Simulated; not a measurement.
# Zr2F12Cs4, PBE: a self-consistent calculation at fixed positions

Program: an electronic-structure code (development build), plane waves with its own PAW datasets. The cell is a slab in vacuum. It was generated, and needn't be a real material.

## Input

Lengths are in Å, energies in eV and positions fractional. Keys for the starting density, mixing and convergence are left out.

```yaml
crystal:
  lattice:
    - [5.044436, 0.0, 0.0]
    - [-0.000501, 6.457246, 0.0]
    - [0.0, 0.0, 25.82799101]
  atoms:
    - { symbol: Zr, position: [0.996317, 0.116866, 0.33562155] }
    - { symbol: Zr, position: [0.003836, 0.623509, 0.55227996] }
    - { symbol: F, position: [0.187959, 0.621896, 0.48289711] }
    - { symbol: F, position: [0.211697, 0.118098, 0.69892303] }
    - { symbol: F, position: [0.194641, 0.361872, 0.37025194] }
    - { symbol: F, position: [0.205633, 0.861133, 0.58450158] }
    - { symbol: F, position: [0.193512, 0.882575, 0.37029793] }
    - { symbol: F, position: [0.19329, 0.373448, 0.58537998] }
    - { symbol: F, position: [0.80338, 0.118839, 0.40568112] }
    - { symbol: F, position: [0.804899, 0.615865, 0.62045356] }
    - { symbol: F, position: [0.794981, 0.363341, 0.30107697] }
    - { symbol: F, position: [0.806954, 0.861342, 0.5147472] }
    - { symbol: F, position: [0.799092, 0.886473, 0.30247641] }
    - { symbol: F, position: [0.801913, 0.380548, 0.51755581] }
    - { symbol: Cs, position: [0.698957, 0.617734, 0.40702306] }
    - { symbol: Cs, position: [0.701815, 0.108657, 0.62469788] }
    - { symbol: Cs, position: [0.302623, 0.135881, 0.48043792] }
    - { symbol: Cs, position: [0.30605, 0.619858, 0.69572962] }
kpoints:
  mp_grid: { grid: [4, 3, 1], shift: [0.5, 0.0, 0.0] }
magnetization:
  spin_polarized: false
scf:
  occupations: { method: fermi_dirac }
hamiltonian:
  pseudopotentials: { kind: paw }
  xc: pbe
basis:
  ecutwfc: 420
efield:
  axis: 3
  dipole_correction: true
```

## Result

- Free energy: -40775.8007 eV per cell, -2265.3223 eV per atom (its zero depends on the PAW datasets)
- Energy extrapolated to zero smearing: -40775.8007 eV per cell
- Valence electrons: 144
- k-points at the start of the run: 6
- Spin: not polarised

Electrons near each atom are the smooth valence density's integral over a sphere (radii in Å: Zr 1.40, F 0.96, Cs 1.40). The spheres may overlap, only waves up to 11 Å⁻¹ are summed, and the values aren't ionic charges.

| Atom | Electrons |
|---|---|
| Zr 1 | 10.20 |
| Zr 2 | 10.36 |
| F 3 | 6.72 |
| F 4 | 6.62 |
| F 5 | 6.69 |
| F 6 | 6.72 |
| F 7 | 6.70 |
| F 8 | 6.71 |
| F 9 | 6.69 |
| F 10 | 6.72 |
| F 11 | 6.66 |
| F 12 | 6.70 |
| F 13 | 6.69 |
| F 14 | 6.71 |
| Cs 15 | 6.69 |
| Cs 16 | 6.69 |
| Cs 17 | 6.70 |
| Cs 18 | 6.67 |

Long-wave Fourier components of the smooth valence density, as its integral over the cell times exp(-iG·r), in electrons:

| h k l | d, Å | Re | Im |
|---|---|---|---|
| 0 0 1 | 25.828 | -103 | -5.85 |
| 0 0 2 | 12.914 | 21.2 | 3.18 |
| 0 0 3 | 8.609 | 25.1 | 8.63 |
| 0 1 0 | 6.457 | 0.50 | -0.44 |
| 0 0 4 | 6.457 | -15.1 | -20.5 |
| 0 1 1 | 6.264 | -5.17 | -12.2 |
| 0 1 -1 | 6.264 | 12.2 | 5.68 |
| 0 1 2 | 5.776 | 0.28 | 21.6 |
| 0 1 -2 | 5.776 | -22.2 | -1.88 |
| 0 1 3 | 5.166 | 5.38 | -19.2 |
| 0 1 -3 | 5.166 | 20.3 | -3.26 |
| 0 0 5 | 5.166 | -9.52 | 21.9 |
| 1 0 0 | 5.044 | 35.0 | 0.08 |
| 1 0 1 | 4.951 | -9.02 | -8.95 |

This state isn't known to be the ground state.
